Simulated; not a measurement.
# Mo3PrB2, r2SCAN: a self-consistent calculation at fixed positions

Program: an electronic-structure code (development build), plane waves with its own PAW datasets. The cell is a known structure type with other elements put in, then strained and with its atoms displaced. It was generated, and needn't be a real material.

## Input

Lengths are in Å, energies in eV and positions fractional. Keys for the starting density, mixing and convergence are left out.

```yaml
crystal:
  lattice:
    - [2.974022, 4.981109, -0.121818]
    - [-2.719873, 4.834376, -0.058845]
    - [-0.035462, -0.058737, 3.129566]
  atoms:
    - { symbol: Mo, position: [0.499351, 0.497816, 0.506697] }
    - { symbol: Mo, position: [0.532083, 0.973162, 0.518585] }
    - { symbol: Mo, position: [0.998156, 0.509161, 0.481534] }
    - { symbol: Pr, position: [0.988653, 0.988498, 0.017606] }
    - { symbol: B, position: [0.31795, 0.327363, 0.011095] }
    - { symbol: B, position: [0.654438, 0.670053, 0.019228] }
kpoints:
  mp_grid: { grid: [4, 4, 6], shift: [0.0, 0.0, 0.5] }
magnetization:
  spin_polarized: false
scf:
  occupations: { method: fermi_dirac }
  lower_state_search: standard
hamiltonian:
  pseudopotentials: { kind: paw }
  xc: r2scan
basis:
  ecutwfc: 500
```

## Result

- Free energy: -22163.3997 eV per cell, -3693.8999 eV per atom (its zero depends on the PAW datasets)
- Energy extrapolated to zero smearing: -22163.2111 eV per cell
- Valence electrons: 61
- k-points at the start of the run: 48
- Spin: not polarised

Electrons near each atom are the smooth valence density's integral over a sphere (radii in Å: Mo 1.40, Pr 1.40, B 1.15). The spheres may overlap, only waves up to 11 Å⁻¹ are summed, and the values aren't ionic charges.

| Atom | Electrons |
|---|---|
| Mo 1 | 12.87 |
| Mo 2 | 13.02 |
| Mo 3 | 12.92 |
| Pr 4 | 10.58 |
| B 5 | 3.04 |
| B 6 | 3.26 |

Long-wave Fourier components of the smooth valence density, as its integral over the cell times exp(-iG·r), in electrons:

| h k l | d, Å | Re | Im |
|---|---|---|---|
| 1 0 0 | 5.032 | -3.86 | 2.79 |
| 1 1 0 | 4.900 | -4.35 | 2.15 |
| 0 1 0 | 4.814 | -4.17 | 2.98 |
| 0 0 1 | 3.127 | -15.3 | -0.61 |
| 2 1 0 | 2.897 | 0.16 | 0.04 |
| 1 -1 0 | 2.844 | 0.94 | 2.31 |
| 1 2 0 | 2.772 | 0.22 | -0.63 |
| 1 0 -1 | 2.702 | 10.3 | 1.04 |
| 1 1 -1 | 2.681 | 9.99 | -0.04 |
| 0 1 -1 | 2.623 | 10.0 | -1.98 |
| 0 1 1 | 2.622 | 10.0 | -0.25 |
| 1 0 1 | 2.613 | 9.65 | -3.32 |
| 1 1 1 | 2.594 | 9.55 | -0.25 |
| 2 0 0 | 2.516 | 21.1 | -1.88 |

This state isn't known to be the ground state.
